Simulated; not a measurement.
# Cu, PBE: a self-consistent calculation at fixed positions

Program: an electronic-structure code (development build), plane waves with its own PAW datasets. The system is an isolated atom, molecule or cluster in a periodic box.

## Input

Lengths are in Å, energies in eV and positions fractional. Keys for the starting density, mixing and convergence are left out.

```yaml
crystal:
  lattice:
    - [6.319193, 0.0, 0.0]
    - [0.0, 7.545091, 0.0]
    - [0.0, 0.0, 8.715169]
  atoms:
    - { symbol: Cu, position: [0.869446, 0.184606, 0.466035] }
kpoints:
  mp_grid: { grid: [1, 1, 1], shift: [0.0, 0.0, 0.0] }
magnetization:
  spin_polarized: false
scf:
  occupations: { method: fermi_dirac }
  lower_state_search: "off"
hamiltonian:
  pseudopotentials: { kind: paw }
  xc: pbe
basis:
  ecutwfc: 420
```

## Result

- Free energy: -6621.6492 eV per cell, -6621.6492 eV per atom (its zero depends on the PAW datasets)
- Energy extrapolated to zero smearing: -6621.5650 eV per cell
- Valence electrons: 19
- k-points at the start of the run: 1
- Spin: not polarised

Electrons near each atom are the smooth valence density's integral over a sphere (radii in Å: Cu 1.40). The spheres may overlap, only waves up to 11 Å⁻¹ are summed, and the values aren't ionic charges.

| Atom | Electrons |
|---|---|
| Cu 1 | 17.87 |

Long-wave Fourier components of the smooth valence density, as its integral over the cell times exp(-iG·r), in electrons:

| h k l | d, Å | Re | Im |
|---|---|---|---|
| 0 0 1 | 8.715 | -17.9 | -3.87 |
| 0 1 0 | 7.545 | 7.21 | -16.5 |
| 1 0 0 | 6.319 | 12.0 | 12.9 |
| 0 1 1 | 5.704 | -10.2 | 14.1 |
| 0 1 -1 | 5.704 | -3.42 | 17.1 |
| 1 0 1 | 5.116 | -8.74 | -14.7 |
| 1 0 -1 | 5.116 | -14.0 | -9.74 |
| 1 1 0 | 4.845 | 15.9 | -5.63 |
| 1 -1 0 | 4.845 | -6.73 | 15.5 |
| 0 0 2 | 4.358 | 15.0 | 6.84 |
| 1 1 1 | 4.234 | -16.3 | 2.06 |
| 1 1 -1 | 4.234 | -13.9 | 8.61 |
| 1 -1 1 | 4.234 | 9.56 | -13.3 |
| 1 -1 -1 | 4.234 | 3.19 | -16.1 |

This state isn't known to be the ground state.
